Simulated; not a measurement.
# La4As2S4, r2SCAN: a self-consistent calculation at fixed positions

Program: an electronic-structure code (development build), plane waves with its own PAW datasets. The cell is a known structure type with other elements put in, at an estimated volume. It was generated, and needn't be a real material.

## Input

Lengths are in Å, energies in eV and positions fractional. Keys for the starting density, mixing and convergence are left out.

```yaml
crystal:
  lattice:
    - [0.0, 4.0513, 0.0]
    - [5.500312, -2.02565, 0.0]
    - [-0.048259, 2.02565, -11.560008]
  atoms:
    - { symbol: La, position: [0.9548, 0.7341, 0.8245] }
    - { symbol: La, position: [0.0452, 0.2659, 0.1755] }
    - { symbol: La, position: [0.8119, 0.2259, 0.6021] }
    - { symbol: La, position: [0.1881, 0.7741, 0.3979] }
    - { symbol: As, position: [0.3942, 0.7728, 0.9844] }
    - { symbol: As, position: [0.6058, 0.2272, 0.0156] }
    - { symbol: S, position: [0.2114, 0.1852, 0.7624] }
    - { symbol: S, position: [0.7886, 0.8148, 0.2376] }
    - { symbol: S, position: [0.5937, 0.779, 0.5916] }
    - { symbol: S, position: [0.4063, 0.221, 0.4084] }
kpoints:
  mp_grid: { grid: [5, 3, 2], shift: [0.5, 0.5, 0.5] }
magnetization:
  spin_polarized: false
scf:
  occupations: { method: fermi_dirac }
  lower_state_search: "off"
hamiltonian:
  pseudopotentials: { kind: paw }
  xc: r2scan
basis:
  ecutwfc: 500
```

## Result

- Free energy: -38426.3344 eV per cell, -3842.6334 eV per atom (its zero depends on the PAW datasets)
- Energy extrapolated to zero smearing: -38426.2732 eV per cell
- Valence electrons: 98
- k-points at the start of the run: 15
- Spin: not polarised

Electrons near each atom are the smooth valence density's integral over a sphere (radii in Å: La 1.40, As 1.40, S 1.32). The spheres may overlap, only waves up to 11 Å⁻¹ are summed, and the values aren't ionic charges.

| Atom | Electrons |
|---|---|
| La 1 | 8.32 |
| La 2 | 8.32 |
| La 3 | 8.34 |
| La 4 | 8.34 |
| As 5 | 14.18 |
| As 6 | 14.18 |
| S 7 | 5.48 |
| S 8 | 5.48 |
| S 9 | 5.49 |
| S 10 | 5.49 |

Long-wave Fourier components of the smooth valence density, as its integral over the cell times exp(-iG·r), in electrons:

| h k l | d, Å | Re | Im |
|---|---|---|---|
| 0 0 1 | 11.560 | 13.4 | 0.00 |
| 0 0 2 | 5.780 | 15.7 | 0.00 |
| 0 1 0 | 5.500 | 10.4 | 0.00 |
| 0 1 -1 | 4.975 | 3.25 | 0.00 |
| 0 1 1 | 4.959 | -3.28 | 0.00 |
| 0 1 -2 | 3.993 | 19.2 | 0.00 |
| 0 1 2 | 3.976 | -15.4 | 0.00 |
| 0 0 3 | 3.853 | 14.5 | 0.00 |
| 1 0 0 | 3.752 | -7.80 | 0.00 |
| 1 -1 1 | 3.752 | -7.82 | 0.00 |
| 1 0 1 | 3.750 | -13.8 | 0.00 |
| 1 -1 0 | 3.750 | -13.8 | 0.00 |
| 1 0 -1 | 3.411 | -9.07 | 0.00 |
| 1 -1 2 | 3.411 | -9.08 | 0.00 |

This state isn't known to be the ground state.
